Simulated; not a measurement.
# Au4Tl4Cl15, r2SCAN: a self-consistent calculation at fixed positions

Program: an electronic-structure code (development build), plane waves with its own PAW datasets. The cell is a crystal's, with a point defect. It was generated, and needn't be a real material.

## Input

Lengths are in Å, energies in eV and positions fractional. Keys for the starting density, mixing and convergence are left out.

```yaml
crystal:
  lattice:
    - [6.235629, 9.028931, 0.06534]
    - [6.171624, -2.9646, 0.049246]
    - [1.958399, -0.001937, -9.691613]
  atoms:
    - { symbol: Au, position: [0.010372, 0.474709, 0.524703] }
    - { symbol: Au, position: [0.519249, 0.999265, 0.513799] }
    - { symbol: Au, position: [0.266508, 0.279115, 0.985293] }
    - { symbol: Au, position: [0.709098, 0.782241, 0.000399] }
    - { symbol: Tl, position: [0.125471, 0.844557, 0.766418] }
    - { symbol: Tl, position: [0.589503, 0.382272, 0.759609] }
    - { symbol: Tl, position: [0.390024, 0.586101, 0.268673] }
    - { symbol: Tl, position: [0.874744, 0.125301, 0.252953] }
    - { symbol: Cl, position: [0.39351, 0.73141, 0.57856] }
    - { symbol: Cl, position: [0.898463, 0.20037, 0.581557] }
    - { symbol: Cl, position: [0.821452, 0.045026, 0.93256] }
    - { symbol: Cl, position: [0.106844, 0.734515, 0.425691] }
    - { symbol: Cl, position: [0.607878, 0.265325, 0.416013] }
    - { symbol: Cl, position: [0.161314, 0.953571, 0.054776] }
    - { symbol: Cl, position: [0.669607, 0.458321, 0.082604] }
    - { symbol: Cl, position: [0.339524, 0.213607, 0.650094] }
    - { symbol: Cl, position: [0.863015, 0.690764, 0.642941] }
    - { symbol: Cl, position: [0.100979, 0.348708, 0.835361] }
    - { symbol: Cl, position: [0.584314, 0.88362, 0.861717] }
    - { symbol: Cl, position: [0.158424, 0.307759, 0.364479] }
    - { symbol: Cl, position: [0.653504, 0.826753, 0.343773] }
    - { symbol: Cl, position: [0.403756, 0.157118, 0.132187] }
    - { symbol: Cl, position: [0.886857, 0.621029, 0.152628] }
kpoints:
  mp_grid: { grid: [2, 3, 2], shift: [0.0, 0.5, 0.0] }
magnetization:
  spin_polarized: false
scf:
  occupations: { method: fermi_dirac }
  lower_state_search: "off"
hamiltonian:
  pseudopotentials: { kind: paw }
  xc: r2scan
basis:
  ecutwfc: 500
```

## Result

- Free energy: -114754.0518 eV per cell, -4989.3066 eV per atom (its zero depends on the PAW datasets)
- Energy extrapolated to zero smearing: -114753.9733 eV per cell
- Valence electrons: 233
- k-points at the start of the run: 8
- Spin: not polarised

Electrons near each atom are the smooth valence density's integral over a sphere (radii in Å: Au 1.40, Tl 1.40, Cl 1.28). The spheres may overlap, only waves up to 11 Å⁻¹ are summed, and the values aren't ionic charges.

| Atom | Electrons |
|---|---|
| Au 1 | 17.87 |
| Au 2 | 17.76 |
| Au 3 | 17.82 |
| Au 4 | 18.19 |
| Tl 5 | 11.08 |
| Tl 6 | 11.07 |
| Tl 7 | 11.08 |
| Tl 8 | 11.08 |
| Cl 9 | 6.16 |
| Cl 10 | 6.19 |
| Cl 11 | 6.20 |
| Cl 12 | 6.25 |
| Cl 13 | 6.27 |
| Cl 14 | 6.08 |
| Cl 15 | 6.22 |
| Cl 16 | 6.06 |
| Cl 17 | 6.16 |
| Cl 18 | 6.17 |
| Cl 19 | 6.58 |
| Cl 20 | 6.13 |
| Cl 21 | 6.11 |
| Cl 22 | 6.31 |
| Cl 23 | 6.11 |

Long-wave Fourier components of the smooth valence density, as the integral over the cell of the density times exp(-iG·r), in electrons:

| h k l | d, Å | Re | Im |
|---|---|---|---|
| 1 0 0 | 10.802 | -5.58 | 4.47 |
| 0 0 1 | 9.708 | -4.78 | 3.66 |
| 1 0 1 | 7.534 | 0.93 | 7.85 |
| 1 0 -1 | 6.943 | -10.3 | 1.77 |
| 0 1 0 | 6.678 | 2.48 | -6.80 |
| 1 1 0 | 6.075 | -39.7 | 8.79 |
| 0 1 1 | 5.959 | 7.63 | 3.30 |
| 1 1 1 | 5.655 | -2.39 | -8.98 |
| 2 0 0 | 5.401 | 4.17 | -14.3 |
| 1 -1 0 | 5.354 | 5.49 | 9.98 |
| 0 1 -1 | 5.137 | 7.59 | -2.16 |
| 2 0 1 | 4.893 | -39.5 | 2.18 |
| 1 -1 -1 | 4.868 | 44.2 | -2.09 |
| 0 0 2 | 4.854 | 32.6 | -3.42 |

This state isn't known to be the ground state.
